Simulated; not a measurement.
# P2Te2Ca, PBE: a self-consistent calculation at fixed positions

Program: an electronic-structure code (development build), plane waves with its own PAW datasets. The cell is a known structure type with other elements put in, then strained and with its atoms displaced. It was generated, and needn't be a real material.

## Input

Lengths are in Å, energies in eV and positions fractional. Keys for the starting density, mixing and convergence are left out.

```yaml
crystal:
  lattice:
    - [-0.005644, 4.446565, -0.01355]
    - [4.566009, -0.005644, 0.005821]
    - [2.272644, 2.238009, -5.782738]
  atoms:
    - { symbol: P, position: [0.40115, 0.375214, 0.260982] }
    - { symbol: P, position: [0.645628, 0.638499, 0.745706] }
    - { symbol: Te, position: [0.731124, 0.287456, 0.50291] }
    - { symbol: Te, position: [0.24784, 0.74327, 0.53921] }
    - { symbol: Ca, position: [0.999997, 0.979836, 0.020239] }
kpoints:
  mp_grid: { grid: [4, 4, 3], shift: [0.0, 0.5, 0.0] }
magnetization:
  spin_polarized: false
scf:
  occupations: { method: methfessel_paxton, width: 0.2166 }
  lower_state_search: "off"
hamiltonian:
  pseudopotentials: { kind: paw }
  xc: pbe
basis:
  ecutwfc: 420
```

## Result

- Free energy: -17285.7288 eV per cell, -3457.1458 eV per atom (its zero depends on the PAW datasets)
- Energy extrapolated to zero smearing: -17285.7266 eV per cell
- Valence electrons: 52
- k-points at the start of the run: 24
- Spin: not polarised

Electrons near each atom are the smooth valence density's integral over a sphere (radii in Å: P 1.39, Te 1.40, Ca 1.40). The spheres may overlap, only waves up to 11 Å⁻¹ are summed, and the values aren't ionic charges.

| Atom | Electrons |
|---|---|
| P 1 | 4.46 |
| P 2 | 4.57 |
| Te 3 | 14.25 |
| Te 4 | 14.26 |
| Ca 5 | 8.32 |

Long-wave Fourier components of the smooth valence density, as its integral over the cell times exp(-iG·r), in electrons:

| h k l | d, Å | Re | Im |
|---|---|---|---|
| 0 0 1 | 5.779 | -18.9 | 2.51 |
| 0 1 0 | 4.250 | -0.40 | 1.39 |
| 0 1 1 | 4.243 | 3.36 | 0.14 |
| 1 0 1 | 4.158 | 6.93 | -0.42 |
| 1 0 0 | 4.141 | 1.49 | 0.53 |
| 1 -1 0 | 3.189 | -9.36 | -4.31 |
| 1 1 1 | 3.182 | -9.72 | 2.35 |
| 0 1 -1 | 2.948 | 12.5 | 1.46 |
| 0 1 2 | 2.941 | 9.44 | -1.51 |
| 1 0 2 | 2.921 | 2.86 | -0.78 |
| 1 0 -1 | 2.903 | 6.54 | 0.17 |
| 0 0 2 | 2.889 | 19.0 | -5.87 |
| 1 -1 1 | 2.800 | 21.5 | -0.76 |
| 1 1 2 | 2.790 | 21.6 | -5.66 |

This state isn't known to be the ground state.
